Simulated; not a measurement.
# Tm4Hg4, PBE: a self-consistent calculation at fixed positions

Program: an electronic-structure code (development build), plane waves with its own PAW datasets. The cell is strained, with displaced atoms. It was generated, and needn't be a real material.

## Input

Lengths are in Å, energies in eV and positions fractional. Keys for the starting density, mixing and convergence are left out.

```yaml
crystal:
  lattice:
    - [7.454394, 0.010904, 0.063931]
    - [0.010904, 7.035366, -0.093306]
    - [0.031965, -0.046653, 3.605061]
  atoms:
    - { symbol: Tm, position: [0.232447, 0.251059, 0.522299] }
    - { symbol: Tm, position: [0.282397, 0.74279, 0.503114] }
    - { symbol: Tm, position: [0.732842, 0.248317, 0.414836] }
    - { symbol: Tm, position: [0.7631, 0.752376, 0.544694] }
    - { symbol: Hg, position: [0.006068, 0.016443, 0.013148] }
    - { symbol: Hg, position: [0.990334, 0.466259, 0.972354] }
    - { symbol: Hg, position: [0.500699, 0.988108, 0.945575] }
    - { symbol: Hg, position: [0.483096, 0.524849, 0.979997] }
kpoints:
  mp_grid: { grid: [3, 3, 5], shift: [0.5, 0.5, 0.5] }
magnetization:
  spin_polarized: true
scf:
  occupations: { method: fermi_dirac }
hamiltonian:
  pseudopotentials: { kind: paw }
  xc: pbe
basis:
  ecutwfc: 420
```

## Result

- Free energy: -106903.5826 eV per cell, -13362.9478 eV per atom (its zero depends on the PAW datasets)
- Energy extrapolated to zero smearing: -106903.1270 eV per cell
- Valence electrons: 172
- k-points at the start of the run: 23
- Spin: collinear
- Total spin moment of the cell: about 5.3 μB

Electrons near each atom are the smooth valence density's integral over a sphere (radii in Å: Tm 1.40, Hg 1.40). The spheres may overlap, only waves up to 11 Å⁻¹ are summed, and the values aren't ionic charges. The spin moments are the program's own, from other spheres that don't overlap.

| Atom | Electrons | Spin moment, μB |
|---|---|---|
| Tm 1 | 20.92 | 1.32 |
| Tm 2 | 20.95 | 1.32 |
| Tm 3 | 20.90 | 1.31 |
| Tm 4 | 20.88 | 1.31 |
| Hg 5 | 18.73 | 0.00 |
| Hg 6 | 18.75 | 0.00 |
| Hg 7 | 18.77 | 0.00 |
| Hg 8 | 18.79 | 0.00 |

Long-wave Fourier components of the smooth valence density, as the integral over the cell of the density times exp(-iG·r), in electrons:

| h k l | d, Å | Re | Im |
|---|---|---|---|
| 1 0 0 | 7.454 | -2.44 | -1.09 |
| 0 1 0 | 7.034 | -0.08 | -1.54 |
| 1 1 0 | 5.124 | 0.29 | -9.85 |
| 1 -1 0 | 5.107 | 0.15 | 13.3 |
| 2 0 0 | 3.727 | -9.88 | 5.86 |
| 0 0 1 | 3.604 | -9.93 | 6.64 |
| 0 2 0 | 3.517 | -14.4 | -0.50 |
| 2 1 0 | 3.298 | -15.6 | -6.16 |
| 2 -1 0 | 3.288 | 17.7 | -5.50 |
| 1 0 1 | 3.267 | 8.84 | -2.08 |
| 0 1 -1 | 3.242 | 11.5 | -2.33 |
| 1 0 -1 | 3.222 | -3.90 | 4.87 |
| 1 2 0 | 3.185 | -0.96 | 3.81 |
| 1 -2 0 | 3.176 | 3.52 | -6.52 |

This state isn't known to be the ground state. An open f shell has many self-consistent states, and a run often ends in a higher one.
